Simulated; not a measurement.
# Pd5Ag, BLYP: a self-consistent calculation at fixed positions

Program: an electronic-structure code (development build), plane waves with its own PAW datasets. The cell is a known structure type with other elements put in, at an estimated volume. It was generated, and needn't be a real material.

## Input

Lengths are in Å, energies in eV and positions fractional. Keys for the starting density, mixing and convergence are left out.

```yaml
crystal:
  lattice:
    - [2.62564, 4.547738, 0.0]
    - [-2.62564, 4.547738, 0.0]
    - [0.0, 0.0, 4.28565]
  atoms:
    - { symbol: Pd, position: [0.3333, 0.3334, 0.0] }
    - { symbol: Pd, position: [0.6666, 0.6667, 0.0] }
    - { symbol: Pd, position: [0.5, 0.5, 0.5] }
    - { symbol: Pd, position: [0.5, 0.0, 0.5] }
    - { symbol: Pd, position: [0.0, 0.5, 0.5] }
    - { symbol: Ag, position: [0.0, 0.0, 0.0] }
kpoints:
  mp_grid: { grid: [4, 4, 4], shift: [0.0, 0.0, 0.5] }
magnetization:
  spin_polarized: false
scf:
  occupations: { method: fermi_dirac, width: 0.0142 }
  lower_state_search: "off"
hamiltonian:
  pseudopotentials: { kind: paw }
  xc: blyp
basis:
  ecutwfc: 420
```

## Result

- Free energy: -42542.4094 eV per cell, -7090.4016 eV per atom (its zero depends on the PAW datasets)
- Energy extrapolated to zero smearing: -42542.4087 eV per cell
- Valence electrons: 109
- k-points at the start of the run: 14
- Spin: not polarised

Electrons near each atom are the smooth valence density's integral over a sphere (radii in Å: Pd 1.40, Ag 1.40). The spheres may overlap, only waves up to 11 Å⁻¹ are summed, and the values aren't ionic charges.

| Atom | Electrons |
|---|---|
| Pd 1 | 17.38 |
| Pd 2 | 17.38 |
| Pd 3 | 17.45 |
| Pd 4 | 17.45 |
| Pd 5 | 17.45 |
| Ag 6 | 17.87 |

Long-wave Fourier components of the smooth valence density, as its integral over the cell times exp(-iG·r), in electrons:

| h k l | d, Å | Re | Im |
|---|---|---|---|
| 0 1 0 | 4.548 | -13.7 | 0.00 |
| 1 0 0 | 4.548 | -13.7 | 0.00 |
| 1 1 0 | 4.548 | -13.7 | 0.00 |
| 0 0 1 | 4.286 | 0.98 | 0.00 |
| 0 1 1 | 3.119 | 12.9 | 0.00 |
| 0 1 -1 | 3.119 | 12.9 | 0.00 |
| 1 0 1 | 3.119 | 12.9 | 0.00 |
| 1 0 -1 | 3.119 | 12.9 | 0.00 |
| 1 1 1 | 3.119 | 12.9 | 0.00 |
| 1 1 -1 | 3.119 | 12.9 | 0.00 |
| 1 -1 0 | 2.626 | 21.6 | 0.01 |
| 1 2 0 | 2.626 | 21.6 | -0.01 |
| 2 1 0 | 2.626 | 21.6 | 0.01 |
| 0 2 0 | 2.274 | 27.5 | 0.01 |

This state isn't known to be the ground state.
